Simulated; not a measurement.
# GeRuMn, HSE06: a self-consistent calculation at fixed positions

Program: an electronic-structure code (development build), plane waves with its own PAW datasets. The cell is a known structure type with other elements put in, then strained and with its atoms displaced. It was generated, and needn't be a real material.

## Input

Lengths are in Å, energies in eV and positions fractional. Keys for the starting density, mixing and convergence are left out.

```yaml
crystal:
  lattice:
    - [0.008669, 2.823545, 2.826745]
    - [2.826819, 0.014242, 2.821172]
    - [2.829668, 2.820823, 0.011392]
  atoms:
    - { symbol: Ge, position: [0.012864, 0.971618, 0.048725] }
    - { symbol: Ru, position: [0.209275, 0.270562, 0.236777], spin: 2.0 }
    - { symbol: Mn, position: [0.543085, 0.52175, 0.524713], spin: 4.5 }
kpoints:
  mp_grid: { grid: [6, 6, 6], shift: [0, 0, 0] }
magnetization:
  spin_polarized: true
scf:
  occupations: { method: fermi_dirac, width: 0.0522 }
hamiltonian:
  pseudopotentials: { kind: paw }
  xc: hse06
basis:
  ecutwfc: 420
```

## Result

- Free energy: -14072.9695 eV per cell, -4690.9898 eV per atom (its zero depends on the PAW datasets)
- Energy extrapolated to zero smearing: -14072.9648 eV per cell
- Valence electrons: 45
- k-points at the start of the run: 112
- Spin: collinear
- Total spin moment of the cell: about 3.7 μB

Electrons near each atom are the smooth valence density's integral over a sphere (radii in Å: Ge 1.40, Ru 1.40, Mn 1.40). The spheres may overlap, only waves up to 11 Å⁻¹ are summed, and the values aren't ionic charges. The spin moments are the program's own, from other spheres that don't overlap.

| Atom | Electrons | Spin moment, μB |
|---|---|---|
| Ge 1 | 13.49 | -0.02 |
| Ru 2 | 15.96 | -0.10 |
| Mn 3 | 14.83 | 3.56 |

Long-wave Fourier components of the smooth valence density, as its integral over the cell times exp(-iG·r), in electrons:

| h k l | d, Å | Re | Im |
|---|---|---|---|
| 1 1 1 | 3.268 | -1.53 | 13.9 |
| 1 0 0 | 3.255 | 2.33 | -8.00 |
| 0 0 1 | 3.251 | -0.17 | -11.8 |
| 0 1 0 | 3.246 | -2.16 | -7.03 |
| 0 1 1 | 2.824 | 9.59 | -3.64 |
| 1 1 0 | 2.818 | 9.28 | -4.22 |
| 1 0 1 | 2.815 | 9.06 | -10.7 |
| 1 1 2 | 1.998 | 17.5 | -6.92 |
| 2 1 1 | 1.998 | 17.1 | -5.09 |
| 1 2 1 | 1.997 | 18.7 | -4.61 |
| 1 0 -1 | 1.993 | 20.2 | 1.76 |
| 1 -1 0 | 1.990 | 19.7 | -0.72 |
| 0 1 -1 | 1.986 | 19.4 | 2.33 |
| 1 2 2 | 1.706 | 2.50 | -1.47 |

This state isn't known to be the ground state.
